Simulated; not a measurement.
# F6CoSn, PBE +U: a self-consistent calculation at fixed positions

Program: an electronic-structure code (development build), plane waves with its own PAW datasets. The cell is strained, with displaced atoms. It was generated, and needn't be a real material.

## Input

Lengths are in Å, energies in eV and positions fractional. Keys for the starting density, mixing and convergence are left out.

```yaml
crystal:
  lattice:
    - [5.102512, 0.027676, 0.050151]
    - [-2.527288, 4.378079, -0.100079]
    - [0.028719, -3.00513, 4.41113]
  atoms:
    - { symbol: F, position: [0.451084, 0.227363, 0.235189] }
    - { symbol: F, position: [0.043174, 0.438797, 0.234235] }
    - { symbol: F, position: [0.77872, 0.753841, 0.269217] }
    - { symbol: F, position: [0.600739, 0.761355, 0.744012] }
    - { symbol: F, position: [0.969877, 0.529464, 0.747194] }
    - { symbol: F, position: [0.212104, 0.175394, 0.74149] }
    - { symbol: Co, position: [0.519319, 0.025524, 0.510893] }
    - { symbol: Sn, position: [0.000378, 0.971393, 0.998813] }
kpoints:
  mp_grid: { grid: [4, 5, 4], shift: [0.0, 0.5, 0.5] }
magnetization:
  spin_polarized: true
scf:
  occupations: { method: methfessel_paxton, width: 0.1189 }
hamiltonian:
  pseudopotentials: { kind: paw }
  xc: pbe
  hubbard:
    projectors: all-electron-ortho-atomic
    sites: [{ species: Co, l: d, u_eff: 1.96 }]
basis:
  ecutwfc: 420
```

## Result

- Free energy: -15998.5065 eV per cell, -1999.8133 eV per atom (its zero depends on the PAW datasets)
- Energy extrapolated to zero smearing: -15998.5065 eV per cell
- Valence electrons: 73
- k-points at the start of the run: 40
- Spin: collinear
- Total spin moment of the cell: about 3.0 μB

Electrons near each atom are the smooth valence density's integral over a sphere (radii in Å: F 0.96, Co 1.39, Sn 1.40). The spheres may overlap, only waves up to 11 Å⁻¹ are summed, and the values aren't ionic charges. The spin moments are the program's own, from other spheres that don't overlap.

| Atom | Electrons | Spin moment, μB |
|---|---|---|
| F 1 | 6.70 | 0.03 |
| F 2 | 6.73 | 0.02 |
| F 3 | 6.64 | 0.03 |
| F 4 | 6.75 | 0.02 |
| F 5 | 6.78 | 0.03 |
| F 6 | 6.69 | 0.04 |
| Co 7 | 15.64 | 2.63 |
| Sn 8 | 13.02 | 0.00 |

Eigenvalues of the Hubbard occupation matrices (spin up; spin down):

- Co 7 3d: 1.00 1.00 1.00 1.00 1.00; 0.03 0.07 0.10 1.00 1.00

Long-wave Fourier components of the smooth valence density, as the integral over the cell of the density times exp(-iG·r), in electrons:

| h k l | d, Å | Re | Im |
|---|---|---|---|
| 0 0 1 | 4.359 | -4.20 | 1.12 |
| 0 1 -1 | 4.206 | -0.64 | -0.39 |
| 1 0 0 | 4.198 | -0.22 | 3.03 |
| 1 -1 0 | 4.118 | 1.66 | -4.04 |
| 1 -1 1 | 3.705 | 16.4 | -0.80 |
| 1 0 -1 | 3.669 | 18.8 | -3.00 |
| 0 1 0 | 3.587 | 14.8 | -0.96 |
| 0 1 -2 | 2.667 | 27.6 | 0.57 |
| 1 0 1 | 2.631 | 21.5 | -1.77 |
| 1 -1 -1 | 2.579 | 21.0 | -1.32 |
| 1 1 -1 | 2.551 | 6.37 | -0.64 |
| 2 -1 0 | 2.551 | 5.79 | 1.40 |
| 1 -2 1 | 2.526 | 4.97 | 4.03 |
| 1 -1 2 | 2.282 | -8.62 | 2.33 |

This state isn't known to be the ground state.
